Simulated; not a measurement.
# Ga4Ag, HSE06: a self-consistent calculation at fixed positions

Program: an electronic-structure code (development build), plane waves with its own PAW datasets. The cell is a known structure type with other elements put in, at an estimated volume. It was generated, and needn't be a real material.

## Input

Lengths are in Å, energies in eV and positions fractional. Keys for the starting density, mixing and convergence are left out.

```yaml
crystal:
  lattice:
    - [0.0, 4.15984, 0.0]
    - [4.15984, 0.0, 0.0]
    - [2.07992, 2.07992, -5.54252]
  atoms:
    - { symbol: Ga, position: [0.75, 0.25, 0.5] }
    - { symbol: Ga, position: [0.25, 0.75, 0.5] }
    - { symbol: Ag, position: [0.0, 0.0, 0.0] }
    - { symbol: Ga, position: [0.3888, 0.3888, 0.2224] }
    - { symbol: Ga, position: [0.6112, 0.6112, 0.7776] }
kpoints:
  mp_grid: { grid: [3, 3, 2], shift: [0, 0, 0] }
magnetization:
  spin_polarized: false
scf:
  occupations: { method: fermi_dirac, width: 0.0169 }
hamiltonian:
  pseudopotentials: { kind: paw }
  xc: hse06
basis:
  ecutwfc: 420
```

## Result

The hybrid ran on the mesh above. Its free energy and density were then corrected to a 5×5×3 mesh, by adding the change that a PBE run showed between the two meshes.

- Free energy: -22727.0034 eV per cell, -4545.4007 eV per atom (its zero depends on the PAW datasets)
- Valence electrons: 71
- k-points at the start of the run: 8
- Spin: not polarised

Electrons near each atom are the smooth valence density's integral over a sphere (radii in Å: Ga 1.40, Ag 1.40). The spheres may overlap, only waves up to 11 Å⁻¹ are summed, and the values aren't ionic charges.

| Atom | Electrons |
|---|---|
| Ga 1 | 12.07 |
| Ga 2 | 12.07 |
| Ag 3 | 17.89 |
| Ga 4 | 12.19 |
| Ga 5 | 12.19 |

Long-wave Fourier components of the smooth valence density, as its integral over the cell times exp(-iG·r), in electrons:

| h k l | d, Å | Re | Im |
|---|---|---|---|
| 0 0 1 | 5.543 | -2.24 | 0.00 |
| 0 1 0 | 3.895 | -1.00 | 0.00 |
| 0 1 1 | 3.895 | -1.01 | 0.00 |
| 1 0 0 | 3.895 | -1.00 | 0.00 |
| 1 0 1 | 3.895 | -1.01 | 0.00 |
| 1 1 1 | 2.942 | 12.5 | 0.00 |
| 1 -1 0 | 2.942 | 12.5 | 0.00 |
| 0 0 2 | 2.771 | 13.0 | 0.00 |
| 0 1 2 | 2.763 | 20.6 | 0.00 |
| 0 1 -1 | 2.763 | 20.6 | 0.00 |
| 1 0 2 | 2.763 | 20.6 | 0.00 |
| 1 0 -1 | 2.763 | 20.6 | 0.00 |
| 1 1 0 | 2.598 | 30.8 | 0.00 |
| 1 1 2 | 2.598 | 30.8 | 0.00 |

This state isn't known to be the ground state.
